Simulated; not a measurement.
# Be2Mo2, LDA: a self-consistent calculation at fixed positions

Program: an electronic-structure code (development build), plane waves with its own PAW datasets. The cell is a known structure type with other elements put in, at an estimated volume. It was generated, and needn't be a real material.

## Input

Lengths are in Å, energies in eV and positions fractional. Keys for the starting density, mixing and convergence are left out.

```yaml
crystal:
  lattice:
    - [1.52216553, 2.63646622, 0.0]
    - [-1.52216553, 2.63646622, 0.0]
    - [0.0, 0.0, 4.96427209]
  atoms:
    - { symbol: Be, position: [0.3333, 0.3334, 0.5] }
    - { symbol: Be, position: [0.6666, 0.6667, 0.0] }
    - { symbol: Mo, position: [0.3333, 0.3334, 0.875], spin: 2, spin_axis: [1.0, 0.0, 0.0] }
    - { symbol: Mo, position: [0.6666, 0.6667, 0.375], spin: 2, spin_axis: [1.0, 0.0, 0.0] }
kpoints:
  mp_grid: { grid: [7, 7, 4], shift: [0.0, 0.0, 0.5] }
magnetization:
  noncollinear: true
  spin_orbit: false
  spin_spiral: { q: [0.0, 0.0, 0.0] }
scf:
  occupations: { method: fermi_dirac }
hamiltonian:
  pseudopotentials: { kind: paw }
  xc: lda
basis:
  ecutwfc: 420
```

## Result

- Free energy: -9850.4146 eV per cell, -2462.6036 eV per atom (its zero depends on the PAW datasets)
- Energy extrapolated to zero smearing: -9850.3911 eV per cell
- Valence electrons: 32
- k-points at the start of the run: 32
- Spin: spinor wavefunctions, with every site's spin moment under 0.01 μB

Electrons near each atom are the smooth valence density's integral over a sphere (radii in Å: Be 1.31, Mo 1.40). The spheres may overlap, only waves up to 11 Å⁻¹ are summed, and the values aren't ionic charges.

| Atom | Electrons |
|---|---|
| Be 1 | 5.55 |
| Be 2 | 5.55 |
| Mo 3 | 13.63 |
| Mo 4 | 13.63 |

Long-wave Fourier components of the smooth valence density, as its integral over the cell times exp(-iG·r), in electrons:

| h k l | d, Å | Re | Im |
|---|---|---|---|
| 0 1 0 | 2.636 | -7.25 | 0.00 |
| 1 0 0 | 2.636 | -7.25 | 0.00 |
| 1 1 0 | 2.636 | -7.25 | 0.00 |
| 0 0 2 | 2.482 | 0.94 | 12.3 |
| 0 1 1 | 2.329 | 6.90 | -6.28 |
| 0 1 -1 | 2.329 | -6.90 | -6.28 |
| 1 0 1 | 2.329 | 6.90 | -6.28 |
| 1 0 -1 | 2.329 | -6.90 | -6.28 |
| 1 1 1 | 2.329 | -6.90 | 6.28 |
| 1 1 -1 | 2.329 | 6.90 | 6.28 |
| 0 1 2 | 1.807 | -0.06 | -3.59 |
| 0 1 -2 | 1.807 | -0.06 | 3.59 |
| 1 0 2 | 1.807 | -0.06 | -3.59 |
| 1 0 -2 | 1.807 | -0.06 | 3.59 |

This state isn't known to be the ground state.
